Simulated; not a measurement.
# Cs2H6B6, r2SCAN: a self-consistent calculation at fixed positions

Program: an electronic-structure code (development build), plane waves with its own PAW datasets. The cell is a slab in vacuum. It was generated, and needn't be a real material.

## Input

Lengths are in Å, energies in eV and positions fractional. Keys for the starting density, mixing and convergence are left out.

```yaml
crystal:
  lattice:
    - [6.956213, 0.0, 0.0]
    - [-3.373267, 5.906528, 0.0]
    - [0.0, 0.0, 19.83640289]
  atoms:
    - { symbol: Cs, position: [0.500877, 0.50256, 0.57077817] }
    - { symbol: Cs, position: [0.844574, 0.17809, 0.42936394] }
    - { symbol: H, position: [0.494034, 0.993705, 0.56809752] }
    - { symbol: H, position: [0.320039, 0.165962, 0.42912209] }
    - { symbol: H, position: [0.842966, 0.671307, 0.43424331] }
    - { symbol: H, position: [0.998469, 0.496068, 0.56424557] }
    - { symbol: H, position: [0.004106, 0.985729, 0.57149489] }
    - { symbol: H, position: [0.336348, 0.676887, 0.42850511] }
    - { symbol: B, position: [0.348794, 0.917728, 0.53231079] }
    - { symbol: B, position: [0.249898, 0.988847, 0.46142318] }
    - { symbol: B, position: [0.011754, 0.756766, 0.46500503] }
    - { symbol: B, position: [0.083305, 0.659671, 0.53356771] }
    - { symbol: B, position: [0.079742, 0.915575, 0.53486875] }
    - { symbol: B, position: [0.237811, 0.731071, 0.4653881] }
kpoints:
  mp_grid: { grid: [3, 3, 1], shift: [0.0, 0.0, 0.0] }
magnetization:
  spin_polarized: false
scf:
  occupations: { method: fermi_dirac }
  lower_state_search: "off"
hamiltonian:
  pseudopotentials: { kind: paw }
  xc: r2scan
efield:
  axis: 3
  dipole_correction: true
  amplitude: 0.137
basis:
  ecutwfc: 500
```

## Result

- Free energy: -12410.6931 eV per cell, -886.4781 eV per atom (its zero depends on the PAW datasets)
- Energy extrapolated to zero smearing: -12410.6931 eV per cell
- Valence electrons: 42
- k-points at the start of the run: 5
- Spin: not polarised

Electrons near each atom are the smooth valence density's integral over a sphere (radii in Å: Cs 1.40, H 0.66, B 1.15). The spheres may overlap, only waves up to 11 Å⁻¹ are summed, and the values aren't ionic charges.

| Atom | Electrons |
|---|---|
| Cs 1 | 6.67 |
| Cs 2 | 6.67 |
| H 3 | 0.84 |
| H 4 | 0.76 |
| H 5 | 0.80 |
| H 6 | 0.83 |
| H 7 | 0.84 |
| H 8 | 0.80 |
| B 9 | 3.51 |
| B 10 | 3.62 |
| B 11 | 3.86 |
| B 12 | 3.70 |
| B 13 | 3.56 |
| B 14 | 3.77 |

Long-wave Fourier components of the smooth valence density, as its integral over the cell times exp(-iG·r), in electrons:

| h k l | d, Å | Re | Im |
|---|---|---|---|
| 0 0 1 | 19.836 | -38.6 | -0.19 |
| 0 0 2 | 9.918 | 29.4 | 0.32 |
| 0 0 3 | 6.612 | -17.3 | -0.34 |
| 1 0 0 | 6.040 | 3.46 | -5.42 |
| 1 -1 0 | 5.947 | -3.32 | -4.70 |
| 0 1 0 | 5.907 | 2.29 | 5.21 |
| 1 0 1 | 5.779 | -1.90 | 1.92 |
| 1 0 -1 | 5.779 | -5.09 | 9.10 |
| 1 -1 1 | 5.697 | 5.21 | 8.26 |
| 1 -1 -1 | 5.697 | 1.61 | 1.43 |
| 0 1 1 | 5.661 | -4.39 | -8.53 |
| 0 1 -1 | 5.661 | -0.41 | -2.17 |
| 1 0 2 | 5.159 | 0.89 | 0.36 |
| 1 0 -2 | 5.159 | 6.20 | -11.7 |

This state isn't known to be the ground state.
